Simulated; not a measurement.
# ORb2, HSE06: a self-consistent calculation at fixed positions

Program: an electronic-structure code (development build), plane waves with its own PAW datasets. The cell is a known structure type with other elements put in, at an estimated volume. It was generated, and needn't be a real material.

## Input

Lengths are in Å, energies in eV and positions fractional. Keys for the starting density, mixing and convergence are left out.

```yaml
crystal:
  lattice:
    - [0.0, 3.457462, 3.457462]
    - [3.457462, 0.0, 3.457462]
    - [3.457462, 3.457462, 0.0]
  atoms:
    - { symbol: O, position: [0.0, 0.0, 0.0] }
    - { symbol: Rb, position: [0.25, 0.25, 0.25] }
    - { symbol: Rb, position: [0.75, 0.75, 0.75] }
kpoints:
  mp_grid: { grid: [3, 3, 3], shift: [0, 0, 0] }
magnetization:
  spin_polarized: false
scf:
  occupations: { method: fermi_dirac }
hamiltonian:
  pseudopotentials: { kind: paw }
  xc: hse06
basis:
  ecutwfc: 420
```

## Result

The hybrid ran on the mesh above. Its free energy and density were then corrected to a 5×5×5 mesh, by adding the change that a PBE run showed between the two meshes.

- Free energy: -7106.8411 eV per cell, -2368.9470 eV per atom (its zero depends on the PAW datasets)
- Valence electrons: 24
- k-points at the start of the run: 4
- Spin: not polarised

Electrons near each atom are the smooth valence density's integral over a sphere (radii in Å: O 0.95, Rb 1.40). The spheres may overlap, only waves up to 11 Å⁻¹ are summed, and the values aren't ionic charges.

| Atom | Electrons |
|---|---|
| O 1 | 5.52 |
| Rb 2 | 7.49 |
| Rb 3 | 7.49 |

Long-wave Fourier components of the smooth valence density, as its integral over the cell times exp(-iG·r), in electrons:

| h k l | d, Å | Re | Im |
|---|---|---|---|
| 0 0 1 | 3.992 | 5.59 | 0.00 |
| 0 1 0 | 3.992 | 5.59 | 0.00 |
| 1 0 0 | 3.992 | 5.59 | 0.00 |
| 1 1 1 | 3.992 | 5.59 | 0.00 |
| 0 1 1 | 3.458 | -4.77 | 0.00 |
| 1 0 1 | 3.458 | -4.77 | 0.00 |
| 1 1 0 | 3.458 | -4.77 | 0.00 |
| 0 1 -1 | 2.445 | 9.80 | 0.00 |
| 1 0 -1 | 2.445 | 9.80 | 0.00 |
| 1 1 2 | 2.445 | 9.80 | 0.00 |
| 1 2 1 | 2.445 | 9.80 | 0.00 |
| 1 -1 0 | 2.445 | 9.80 | 0.00 |
| 2 1 1 | 2.445 | 9.80 | 0.00 |
| 0 1 2 | 2.085 | 3.08 | 0.00 |

This state isn't known to be the ground state.
